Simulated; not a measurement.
# MnIr, r2SCAN +U with spin-orbit coupling: a self-consistent calculation at fixed positions

Program: an electronic-structure code (development build), plane waves with its own PAW datasets. The cell is a known structure type with other elements put in, then strained and with its atoms displaced. It was generated, and needn't be a real material.

## Input

Lengths are in Å, energies in eV and positions fractional. Keys for the starting density, mixing and convergence are left out.

```yaml
crystal:
  lattice:
    - [0.001448, 2.440738, 2.470074]
    - [2.382261, 0.032555, 2.438967]
    - [2.404252, 2.431622, 0.010564]
  atoms:
    - { symbol: Mn, position: [0.012037, 0.004391, 0.99317], spin: 4.5, spin_axis: [0.00042, 0.70287, 0.71132] }
    - { symbol: Ir, position: [0.442934, 0.53386, 0.492726], spin: 1, spin_axis: [0.00042, 0.70287, 0.71132] }
kpoints:
  mp_grid: { grid: [6, 6, 6], shift: [0.5, 0.5, 0.0] }
magnetization:
  noncollinear: true
  spin_orbit: true
scf:
  occupations: { method: cold, width: 0.0142 }
hamiltonian:
  pseudopotentials: { kind: paw_fr }
  xc: r2scan
  hubbard:
    projectors: all-electron-ortho-atomic
    sites: [{ species: Mn, l: d, u: 6.15, j: 0.67 }]
basis:
  ecutwfc: 500
```

## Result

- Free energy: -15822.8068 eV per cell, -7911.4034 eV per atom (its zero depends on the PAW datasets)
- Energy extrapolated to zero smearing: -15822.8068 eV per cell
- Valence electrons: 32
- k-points at the start of the run: 216
- Spin: spinor wavefunctions
- Total spin moment of the cell: about (0.0, 2.8, 2.9) μB

Electrons near each atom are the smooth valence density's integral over a sphere (radii in Å: Mn 1.40, Ir 1.40). The spheres may overlap, only waves up to 11 Å⁻¹ are summed, and the values aren't ionic charges. The spin moments are the program's own, under a smooth weight round each atom that overlaps its neighbours', so an atom can show some of a neighbour's spin and they needn't add up to the total.

| Atom | Electrons | Spin moment (x, y, z), μB |
|---|---|---|
| Mn 1 | 15.09 | 0.00, 2.72, 2.75 |
| Ir 2 | 16.43 | 0.00, -0.04, -0.04 |

Eigenvalues of the Hubbard occupation matrices (spin and orbital together):

- Mn 1 3d: 0.08 0.08 0.08 0.15 0.17 0.92 0.93 0.99 0.99 1.00

Long-wave Fourier components of the smooth valence density, as its integral over the cell times exp(-iG·r), in electrons:

| h k l | d, Å | Re | Im |
|---|---|---|---|
| 1 1 1 | 2.812 | 0.69 | -2.41 |
| 1 0 0 | 2.809 | 1.12 | -4.09 |
| 0 0 1 | 2.796 | 0.56 | 0.00 |
| 0 1 0 | 2.762 | 0.81 | 1.69 |
| 1 1 0 | 2.449 | 16.7 | 0.22 |
| 1 0 1 | 2.420 | 16.0 | 2.76 |
| 0 1 1 | 2.392 | 16.3 | -1.13 |
| 2 1 1 | 1.736 | 10.0 | 1.37 |
| 1 0 -1 | 1.719 | 10.3 | 0.54 |
| 1 1 2 | 1.710 | 10.3 | 0.86 |
| 0 1 -1 | 1.707 | 10.2 | -1.49 |
| 1 2 1 | 1.704 | 10.4 | -0.64 |
| 1 -1 0 | 1.693 | 9.60 | 1.88 |
| 2 1 0 | 1.481 | 2.65 | -2.27 |

This state isn't known to be the ground state.
